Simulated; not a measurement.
# Sb2Cd2Br2S4, PBEsol: a self-consistent calculation at fixed positions

Program: an electronic-structure code (development build), plane waves with its own PAW datasets. The cell is strained, with displaced atoms. It was generated, and needn't be a real material.

## Input

Lengths are in Å, energies in eV and positions fractional. Keys for the starting density, mixing and convergence are left out.

```yaml
crystal:
  lattice:
    - [0.007604, 4.030388, -0.003959]
    - [6.735392, -2.002681, 0.03206]
    - [0.150052, 0.010089, -10.014238]
  atoms:
    - { symbol: Sb, position: [0.243479, 0.587616, 0.331042] }
    - { symbol: Sb, position: [0.715285, 0.448885, 0.694222] }
    - { symbol: Cd, position: [0.992562, 0.017563, 0.994228] }
    - { symbol: Cd, position: [0.002458, 0.002161, 0.507361] }
    - { symbol: Br, position: [0.313677, 0.726567, 0.922073] }
    - { symbol: Br, position: [0.622852, 0.297781, 0.088601] }
    - { symbol: S, position: [0.336464, 0.70894, 0.552203] }
    - { symbol: S, position: [0.639184, 0.322785, 0.41941] }
    - { symbol: S, position: [0.886634, 0.873862, 0.258898] }
    - { symbol: S, position: [0.071384, 0.185305, 0.7524] }
kpoints:
  mp_grid: { grid: [5, 3, 2], shift: [0.5, 0.5, 0.5] }
magnetization:
  spin_polarized: false
scf:
  occupations: { method: fermi_dirac, width: 0.0139 }
  lower_state_search: "off"
hamiltonian:
  pseudopotentials: { kind: paw }
  xc: pbesol
basis:
  ecutwfc: 420
```

## Result

- Free energy: -38200.6381 eV per cell, -3820.0638 eV per atom (its zero depends on the PAW datasets)
- Energy extrapolated to zero smearing: -38200.6381 eV per cell
- Valence electrons: 108
- k-points at the start of the run: 15
- Spin: not polarised

Electrons near each atom are the smooth valence density's integral over a sphere (radii in Å: Sb 1.40, Cd 1.40, Br 1.40, S 1.32). The spheres may overlap, only waves up to 11 Å⁻¹ are summed, and the values aren't ionic charges.

| Atom | Electrons |
|---|---|
| Sb 1 | 12.91 |
| Sb 2 | 12.73 |
| Cd 3 | 18.50 |
| Cd 4 | 18.52 |
| Br 5 | 5.98 |
| Br 6 | 5.98 |
| S 7 | 5.29 |
| S 8 | 5.10 |
| S 9 | 5.12 |
| S 10 | 5.16 |

Long-wave Fourier components of the smooth valence density, as the integral over the cell of the density times exp(-iG·r), in electrons:

| h k l | d, Å | Re | Im |
|---|---|---|---|
| 0 0 1 | 10.015 | -10.8 | 1.13 |
| 0 1 0 | 6.739 | 12.1 | -0.01 |
| 0 1 1 | 5.618 | 18.0 | -4.77 |
| 0 1 -1 | 5.564 | 1.50 | -3.29 |
| 0 0 2 | 5.007 | 20.6 | 3.48 |
| 0 1 2 | 4.040 | 27.7 | -1.28 |
| 0 1 -2 | 3.999 | 45.9 | 1.45 |
| 1 0 0 | 3.865 | 26.2 | -0.25 |
| 1 -1 0 | 3.857 | 20.7 | 0.54 |
| 1 0 1 | 3.612 | -8.70 | 2.48 |
| 1 -1 -1 | 3.601 | -7.26 | -2.56 |
| 1 0 -1 | 3.600 | 9.35 | 1.36 |
| 1 -1 1 | 3.598 | 10.8 | 4.63 |
| 0 2 0 | 3.369 | 27.4 | -3.62 |

This state isn't known to be the ground state.
